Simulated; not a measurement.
# Ce2Si4O8Cl2, PBE: a self-consistent calculation at fixed positions

Program: an electronic-structure code (development build), plane waves with its own PAW datasets. The cell is a known structure type with other elements put in, then strained and with its atoms displaced. It was generated, and needn't be a real material.

## Input

Lengths are in Å, energies in eV and positions fractional. Keys for the starting density, mixing and convergence are left out.

```yaml
crystal:
  lattice:
    - [4.243585, -0.008779, 0.098233]
    - [2.026512, 6.656451, 0.079698]
    - [0.298224, 1.243883, 8.325407]
  atoms:
    - { symbol: Ce, position: [0.20856, 0.031167, 0.22134] }
    - { symbol: Ce, position: [0.813848, 0.969943, 0.768925] }
    - { symbol: Si, position: [0.437951, 0.430207, 0.195905] }
    - { symbol: Si, position: [0.534571, 0.567919, 0.80792] }
    - { symbol: O, position: [0.843921, 0.846431, 0.081188] }
    - { symbol: O, position: [0.154825, 0.156191, 0.915319] }
    - { symbol: O, position: [0.626912, 0.235489, 0.20943] }
    - { symbol: O, position: [0.342887, 0.769879, 0.792416] }
    - { symbol: O, position: [0.50808, 0.617314, 0.184395] }
    - { symbol: O, position: [0.473457, 0.369623, 0.824459] }
    - { symbol: Si, position: [0.832978, 0.641644, 0.164906] }
    - { symbol: Si, position: [0.16213, 0.351891, 0.85555] }
    - { symbol: O, position: [0.096792, 0.449794, 0.176205] }
    - { symbol: O, position: [0.9106, 0.536168, 0.817689] }
    - { symbol: Cl, position: [0.850226, 0.797829, 0.459974] }
    - { symbol: Cl, position: [0.135906, 0.213673, 0.54216] }
kpoints:
  mp_grid: { grid: [5, 3, 2], shift: [0.0, 0.5, 0.0] }
magnetization:
  spin_polarized: false
scf:
  occupations: { method: fermi_dirac }
  lower_state_search: "off"
hamiltonian:
  pseudopotentials: { kind: paw }
  xc: pbe
basis:
  ecutwfc: 420
```

## Result

- Free energy: -22389.2150 eV per cell, -1399.3259 eV per atom (its zero depends on the PAW datasets)
- Energy extrapolated to zero smearing: -22388.7540 eV per cell
- Valence electrons: 102
- k-points at the start of the run: 16
- Spin: not polarised

Electrons near each atom are the smooth valence density's integral over a sphere (radii in Å: Ce 1.40, Si 1.40, O 0.95, Cl 1.28). The spheres may overlap, only waves up to 11 Å⁻¹ are summed, and the values aren't ionic charges.

| Atom | Electrons |
|---|---|
| Ce 1 | 9.32 |
| Ce 2 | 9.36 |
| Si 3 | 10.11 |
| Si 4 | 8.79 |
| O 5 | 5.89 |
| O 6 | 6.02 |
| O 7 | 6.07 |
| O 8 | 6.03 |
| O 9 | 6.31 |
| O 10 | 6.33 |
| Si 11 | 8.80 |
| Si 12 | 10.25 |
| O 13 | 6.27 |
| O 14 | 6.21 |
| Cl 15 | 6.22 |
| Cl 16 | 6.23 |

Long-wave Fourier components of the smooth valence density, as its integral over the cell times exp(-iG·r), in electrons:

| h k l | d, Å | Re | Im |
|---|---|---|---|
| 0 0 1 | 8.310 | 19.5 | -0.04 |
| 0 1 0 | 6.582 | 1.57 | -1.13 |
| 0 1 1 | 5.593 | -6.94 | -0.24 |
| 0 1 -1 | 4.814 | -4.61 | -1.32 |
| 0 0 2 | 4.155 | -25.6 | -0.34 |
| 1 0 0 | 4.063 | 6.47 | -1.72 |
| 1 1 0 | 4.003 | -4.41 | 1.04 |
| 0 1 2 | 3.784 | 7.36 | -0.55 |
| 1 1 1 | 3.763 | 0.48 | 1.19 |
| 1 0 1 | 3.667 | -3.02 | 0.48 |
| 1 0 -1 | 3.634 | -1.90 | -3.47 |
| 1 1 -1 | 3.468 | 2.37 | -0.54 |
| 0 1 -2 | 3.294 | 3.69 | 0.42 |
| 0 2 0 | 3.291 | -0.47 | 1.48 |

This state isn't known to be the ground state.
